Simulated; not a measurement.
# S2Au4, PBE: a self-consistent calculation at fixed positions

Program: an electronic-structure code (development build), plane waves with its own PAW datasets. The cell matches entry 1510461 of the Crystallography Open Database, at 1.047 times its volume per atom.

## Input

Lengths are in Å, energies in eV and positions fractional. Keys for the starting density, mixing and convergence are left out.

```yaml
crystal:
  lattice:
    - [5.09854, 0.0, 0.0]
    - [0.0, 5.09854, 0.0]
    - [0.0, 0.0, 5.09854]
  atoms:
    - { symbol: S, position: [0.0, 0.0, 0.0] }
    - { symbol: S, position: [0.5, 0.5, 0.5] }
    - { symbol: Au, position: [0.25, 0.25, 0.25] }
    - { symbol: Au, position: [0.25, 0.75, 0.75] }
    - { symbol: Au, position: [0.75, 0.75, 0.25] }
    - { symbol: Au, position: [0.75, 0.25, 0.75] }
kpoints:
  mp_grid: { grid: [4, 4, 4], shift: [0.5, 0.5, 0.5] }
magnetization:
  spin_polarized: false
scf:
  occupations: { method: fermi_dirac }
  lower_state_search: "off"
hamiltonian:
  pseudopotentials: { kind: paw }
  xc: pbe
basis:
  ecutwfc: 420
```

## Result

- Free energy: -54401.3555 eV per cell, -9066.8926 eV per atom (its zero depends on the PAW datasets)
- Energy extrapolated to zero smearing: -54401.3555 eV per cell
- Valence electrons: 88
- k-points at the start of the run: 4
- Spin: not polarised

Electrons near each atom are the smooth valence density's integral over a sphere (radii in Å: S 1.32, Au 1.40). The spheres may overlap, only waves up to 11 Å⁻¹ are summed, and the values aren't ionic charges.

| Atom | Electrons |
|---|---|
| S 1 | 6.12 |
| S 2 | 6.12 |
| Au 3 | 18.07 |
| Au 4 | 18.07 |
| Au 5 | 18.07 |
| Au 6 | 18.07 |

Long-wave Fourier components of the smooth valence density, as its integral over the cell times exp(-iG·r), in electrons:

| h k l | d, Å | Re | Im |
|---|---|---|---|
| 0 1 1 | 3.605 | 6.55 | 0.00 |
| 0 1 -1 | 3.605 | 6.55 | 0.00 |
| 1 0 1 | 3.605 | 6.55 | 0.00 |
| 1 0 -1 | 3.605 | 6.55 | 0.00 |
| 1 1 0 | 3.605 | 6.55 | 0.00 |
| 1 -1 0 | 3.605 | 6.55 | 0.00 |
| 1 1 1 | 2.944 | 0.00 | 46.1 |
| 1 1 -1 | 2.944 | 0.00 | -46.1 |
| 1 -1 1 | 2.944 | 0.00 | -46.1 |
| 1 -1 -1 | 2.944 | 0.00 | 46.1 |
| 0 0 2 | 2.549 | -36.0 | 0.00 |
| 0 2 0 | 2.549 | -36.0 | 0.00 |
| 2 0 0 | 2.549 | -36.0 | 0.00 |
| 1 1 2 | 2.082 | 1.99 | 0.00 |

This state isn't known to be the ground state.
